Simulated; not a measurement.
# YH2, PBE: a self-consistent calculation at fixed positions

Program: an electronic-structure code (development build), plane waves with its own PAW datasets. The cell is a known structure type with other elements put in, then strained and with its atoms displaced. It was generated, and needn't be a real material.

## Input

Lengths are in Å, energies in eV and positions fractional. Keys for the starting density, mixing and convergence are left out.

```yaml
crystal:
  lattice:
    - [-0.021038, 3.549367, -0.000634]
    - [3.631458, -0.021038, 0.021453]
    - [1.787158, 1.764698, -3.101177]
  atoms:
    - { symbol: "Y", position: [0.017739, 0.049167, 0.966338] }
    - { symbol: H, position: [0.39369, 0.409973, 0.198403] }
    - { symbol: H, position: [0.603613, 0.593352, 0.784403] }
kpoints:
  mp_grid: { grid: [6, 6, 6], shift: [0.0, 0.5, 0.0] }
magnetization:
  spin_polarized: false
scf:
  occupations: { method: fermi_dirac }
  lower_state_search: "off"
hamiltonian:
  pseudopotentials: { kind: paw }
  xc: pbe
basis:
  ecutwfc: 420
```

## Result

- Free energy: -3880.5668 eV per cell, -1293.5223 eV per atom (its zero depends on the PAW datasets)
- Energy extrapolated to zero smearing: -3880.5363 eV per cell
- Valence electrons: 13
- k-points at the start of the run: 108
- Spin: not polarised

Electrons near each atom are the smooth valence density's integral over a sphere (radii in Å: Y 1.40, H 0.66). The spheres may overlap, only waves up to 11 Å⁻¹ are summed, and the values aren't ionic charges.

| Atom | Electrons |
|---|---|
| Y 1 | 8.81 |
| H 2 | 0.61 |
| H 3 | 0.60 |

Long-wave Fourier components of the smooth valence density, as the integral over the cell of the density times exp(-iG·r), in electrons:

| h k l | d, Å | Re | Im |
|---|---|---|---|
| 0 1 0 | 3.152 | 4.09 | -1.70 |
| 0 1 1 | 3.120 | 4.43 | -0.60 |
| 0 0 1 | 3.111 | 5.55 | 1.15 |
| 1 0 1 | 3.083 | 4.25 | 0.46 |
| 1 0 0 | 3.083 | 4.26 | -0.61 |
| 1 -1 0 | 2.553 | 5.34 | 0.83 |
| 1 1 1 | 2.523 | 5.24 | -0.77 |
| 1 -1 1 | 1.982 | 2.83 | 1.13 |
| 1 1 0 | 1.968 | 2.76 | -1.12 |
| 1 -1 -1 | 1.966 | 2.87 | -0.04 |
| 1 1 2 | 1.952 | 2.84 | 0.01 |
| 0 2 1 | 1.815 | 2.86 | -0.91 |
| 0 1 -1 | 1.810 | 2.24 | -1.15 |
| 0 1 2 | 1.792 | 2.57 | 0.29 |

This state isn't known to be the ground state.
